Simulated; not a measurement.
# Cs4Si2As4, a composed functional: a self-consistent calculation at fixed positions

Program: an electronic-structure code (development build), plane waves with its own PAW datasets. The cell is strained, with displaced atoms. It was generated, and needn't be a real material.

## Input

Lengths are in Å, energies in eV and positions fractional. Keys for the starting density, mixing and convergence are left out.

```yaml
crystal:
  lattice:
    - [-0.034294, 0.023016, 6.39155]
    - [7.138365, -3.728054, 3.143676]
    - [7.167862, 3.718915, -3.22073]
  atoms:
    - { symbol: Cs, position: [0.347032, 0.020407, 0.687545] }
    - { symbol: Cs, position: [0.671889, 0.987606, 0.313153] }
    - { symbol: Cs, position: [0.159619, 0.697506, 0.019258] }
    - { symbol: Cs, position: [0.833757, 0.305731, 0.995155] }
    - { symbol: Si, position: [0.234256, 0.507511, 0.496423] }
    - { symbol: Si, position: [0.73756, 0.499352, 0.506157] }
    - { symbol: As, position: [0.335952, 0.746512, 0.442386] }
    - { symbol: As, position: [0.648031, 0.254586, 0.562846] }
    - { symbol: As, position: [0.167952, 0.438567, 0.735046] }
    - { symbol: As, position: [0.841696, 0.571028, 0.266591] }
kpoints:
  mp_grid: { grid: [4, 3, 3], shift: [0.0, 0.0, 0.5] }
magnetization:
  spin_polarized: false
scf:
  occupations: { method: cold, width: 0.0399 }
  lower_state_search: "off"
hamiltonian:
  pseudopotentials: { kind: paw }
  xc: { exchange: r2scan, correlation: pbesol }
basis:
  ecutwfc: 500
```

## Result

- Free energy: -43553.6445 eV per cell, -4355.3645 eV per atom (its zero depends on the PAW datasets)
- Energy extrapolated to zero smearing: -43553.6445 eV per cell
- Valence electrons: 104
- k-points at the start of the run: 19
- Spin: not polarised

Electrons near each atom are the smooth valence density's integral over a sphere (radii in Å: Cs 1.40, Si 1.40, As 1.40). The spheres may overlap, only waves up to 11 Å⁻¹ are summed, and the values aren't ionic charges.

| Atom | Electrons |
|---|---|
| Cs 1 | 6.71 |
| Cs 2 | 6.71 |
| Cs 3 | 6.70 |
| Cs 4 | 6.70 |
| Si 5 | 3.82 |
| Si 6 | 3.54 |
| As 7 | 14.29 |
| As 8 | 14.26 |
| As 9 | 14.36 |
| As 10 | 14.35 |

Long-wave Fourier components of the smooth valence density, as its integral over the cell times exp(-iG·r), in electrons:

| h k l | d, Å | Re | Im |
|---|---|---|---|
| 0 1 1 | 7.153 | 23.3 | -0.57 |
| 0 1 0 | 6.625 | -22.9 | 0.60 |
| 0 0 1 | 6.618 | -26.0 | -0.12 |
| 1 0 -1 | 5.859 | -2.11 | 3.04 |
| 1 1 0 | 5.812 | 1.08 | 3.16 |
| 1 0 0 | 4.874 | -0.95 | -0.64 |
| 1 1 -1 | 4.839 | 2.24 | -1.06 |
| 1 -1 -1 | 4.045 | 21.9 | 0.55 |
| 1 0 -2 | 4.022 | -16.6 | -1.63 |
| 0 2 1 | 4.022 | -10.4 | 1.52 |
| 0 1 2 | 4.017 | -9.81 | 0.34 |
| 1 1 1 | 4.011 | -19.7 | -0.95 |
| 1 2 0 | 3.994 | 20.5 | -0.90 |
| 1 -1 -2 | 3.842 | -5.92 | -1.67 |

This state isn't known to be the ground state.
